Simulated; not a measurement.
# Au6Ge2Sr2, LDA: a self-consistent calculation at fixed positions

Program: an electronic-structure code (development build), plane waves with its own PAW datasets. The cell matches entry 4117647 of the Crystallography Open Database, at 1.025 times its volume per atom.

## Input

Lengths are in Å, energies in eV and positions fractional. Keys for the starting density, mixing and convergence are left out.

```yaml
crystal:
  lattice:
    - [6.30049901, 0.0, 0.0]
    - [0.0, 6.30049901, 0.0]
    - [0.0, 0.0, 5.55581209]
  atoms:
    - { symbol: Au, position: [0.0, 0.5, 0.5] }
    - { symbol: Au, position: [0.0, 0.0, 0.5] }
    - { symbol: Au, position: [0.5, 0.0, 0.5] }
    - { symbol: Au, position: [0.5, 0.5, 0.5] }
    - { symbol: Au, position: [0.25, 0.25, 0.81975] }
    - { symbol: Au, position: [0.75, 0.75, 0.18025] }
    - { symbol: Ge, position: [0.25, 0.25, 0.2656] }
    - { symbol: Ge, position: [0.75, 0.75, 0.7344] }
    - { symbol: Sr, position: [0.25, 0.75, 0.0] }
    - { symbol: Sr, position: [0.75, 0.25, 0.0] }
kpoints:
  mp_grid: { grid: [3, 3, 3], shift: [0.5, 0.5, 0.5] }
magnetization:
  spin_polarized: false
scf:
  occupations: { method: fermi_dirac }
  lower_state_search: "off"
hamiltonian:
  pseudopotentials: { kind: paw }
  xc: lda
basis:
  ecutwfc: 420
```

## Result

- Free energy: -92514.8701 eV per cell, -9251.4870 eV per atom (its zero depends on the PAW datasets)
- Energy extrapolated to zero smearing: -92514.8116 eV per cell
- Valence electrons: 162
- k-points at the start of the run: 6
- Spin: not polarised

Electrons near each atom are the smooth valence density's integral over a sphere (radii in Å: Au 1.40, Ge 1.40, Sr 1.40). The spheres may overlap, only waves up to 11 Å⁻¹ are summed, and the values aren't ionic charges.

| Atom | Electrons |
|---|---|
| Au 1 | 17.89 |
| Au 2 | 17.89 |
| Au 3 | 17.89 |
| Au 4 | 17.89 |
| Au 5 | 17.94 |
| Au 6 | 17.94 |
| Ge 7 | 13.19 |
| Ge 8 | 13.19 |
| Sr 9 | 7.97 |
| Sr 10 | 7.97 |

Long-wave Fourier components of the smooth valence density, as its integral over the cell times exp(-iG·r), in electrons:

| h k l | d, Å | Re | Im |
|---|---|---|---|
| 0 0 1 | 5.556 | -38.8 | 0.00 |
| 1 1 0 | 4.455 | -40.0 | 0.00 |
| 1 -1 0 | 4.455 | 40.0 | 0.00 |
| 0 1 1 | 4.167 | 4.02 | 0.00 |
| 0 1 -1 | 4.167 | -4.02 | 0.00 |
| 1 0 1 | 4.167 | 4.02 | 0.00 |
| 1 0 -1 | 4.167 | -4.02 | 0.00 |
| 1 1 1 | 3.476 | 1.49 | 0.00 |
| 1 1 -1 | 3.476 | 1.49 | 0.00 |
| 1 -1 1 | 3.476 | -1.49 | 0.00 |
| 1 -1 -1 | 3.476 | -1.49 | 0.00 |
| 0 2 0 | 3.150 | -5.05 | 0.00 |
| 2 0 0 | 3.150 | -5.05 | 0.00 |
| 0 0 2 | 2.778 | 19.9 | 0.00 |

This state isn't known to be the ground state.
